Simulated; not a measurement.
# Ca4Zn4As6, r2SCAN: a self-consistent calculation at fixed positions

Program: an electronic-structure code (development build), plane waves with its own PAW datasets. The cell is a known structure type with other elements put in, then strained and with its atoms displaced. It was generated, and needn't be a real material.

## Input

Lengths are in Å, energies in eV and positions fractional. Keys for the starting density, mixing and convergence are left out.

```yaml
crystal:
  lattice:
    - [-0.000449, 4.272505, 0.001728]
    - [8.07356, -2.137104, -0.005258]
    - [-1.024196, 2.132465, -9.628687]
  atoms:
    - { symbol: Ca, position: [0.262619, 0.865787, 0.330442] }
    - { symbol: Ca, position: [0.721134, 0.127299, 0.664252] }
    - { symbol: Ca, position: [0.402805, 0.73799, 0.95147] }
    - { symbol: Ca, position: [0.605294, 0.266103, 0.050129] }
    - { symbol: Zn, position: [0.036733, 0.76014, 0.683891] }
    - { symbol: Zn, position: [0.959851, 0.239416, 0.311953] }
    - { symbol: Zn, position: [0.411373, 0.477391, 0.652788] }
    - { symbol: Zn, position: [0.595222, 0.522017, 0.349531] }
    - { symbol: As, position: [0.085113, 0.028788, 0.873061] }
    - { symbol: As, position: [0.925423, 0.973186, 0.126602] }
    - { symbol: As, position: [0.153741, 0.504859, 0.203213] }
    - { symbol: As, position: [0.837611, 0.492172, 0.799711] }
    - { symbol: As, position: [0.384825, 0.234549, 0.456192] }
    - { symbol: As, position: [0.609897, 0.753752, 0.539526] }
kpoints:
  mp_grid: { grid: [5, 3, 2], shift: [0.0, 0.5, 0.5] }
magnetization:
  spin_polarized: false
scf:
  occupations: { method: gaussian, width: 0.1938 }
  lower_state_search: "off"
hamiltonian:
  pseudopotentials: { kind: paw }
  xc: r2scan
basis:
  ecutwfc: 500
```

## Result

- Free energy: -49789.3816 eV per cell, -3556.3844 eV per atom (its zero depends on the PAW datasets)
- Energy extrapolated to zero smearing: -49789.3798 eV per cell
- Valence electrons: 178
- k-points at the start of the run: 15
- Spin: not polarised

Electrons near each atom are the smooth valence density's integral over a sphere (radii in Å: Ca 1.40, Zn 1.40, As 1.40). The spheres may overlap, only waves up to 11 Å⁻¹ are summed, and the values aren't ionic charges.

| Atom | Electrons |
|---|---|
| Ca 1 | 8.39 |
| Ca 2 | 8.38 |
| Ca 3 | 8.32 |
| Ca 4 | 8.33 |
| Zn 5 | 11.25 |
| Zn 6 | 11.29 |
| Zn 7 | 11.25 |
| Zn 8 | 11.28 |
| As 9 | 14.08 |
| As 10 | 14.09 |
| As 11 | 14.22 |
| As 12 | 14.20 |
| As 13 | 14.23 |
| As 14 | 14.27 |

Long-wave Fourier components of the smooth valence density, as its integral over the cell times exp(-iG·r), in electrons:

| h k l | d, Å | Re | Im |
|---|---|---|---|
| 0 0 1 | 9.630 | -13.0 | -0.69 |
| 0 1 0 | 8.028 | -9.08 | -0.14 |
| 0 1 -1 | 6.513 | 28.5 | -0.40 |
| 0 1 1 | 5.870 | -0.66 | -0.62 |
| 0 0 2 | 4.815 | -15.7 | 0.34 |
| 0 1 -2 | 4.335 | 9.06 | 0.92 |
| 1 0 0 | 4.060 | 5.52 | 0.09 |
| 1 -1 1 | 4.059 | 7.19 | 0.76 |
| 1 -1 0 | 4.016 | 18.7 | -1.81 |
| 0 2 0 | 4.014 | 7.52 | -1.25 |
| 1 0 1 | 4.014 | 16.9 | -1.66 |
| 0 1 2 | 3.950 | 31.1 | 0.42 |
| 0 2 -1 | 3.852 | 20.6 | 1.32 |
| 0 2 1 | 3.574 | 36.7 | 2.80 |

This state isn't known to be the ground state.
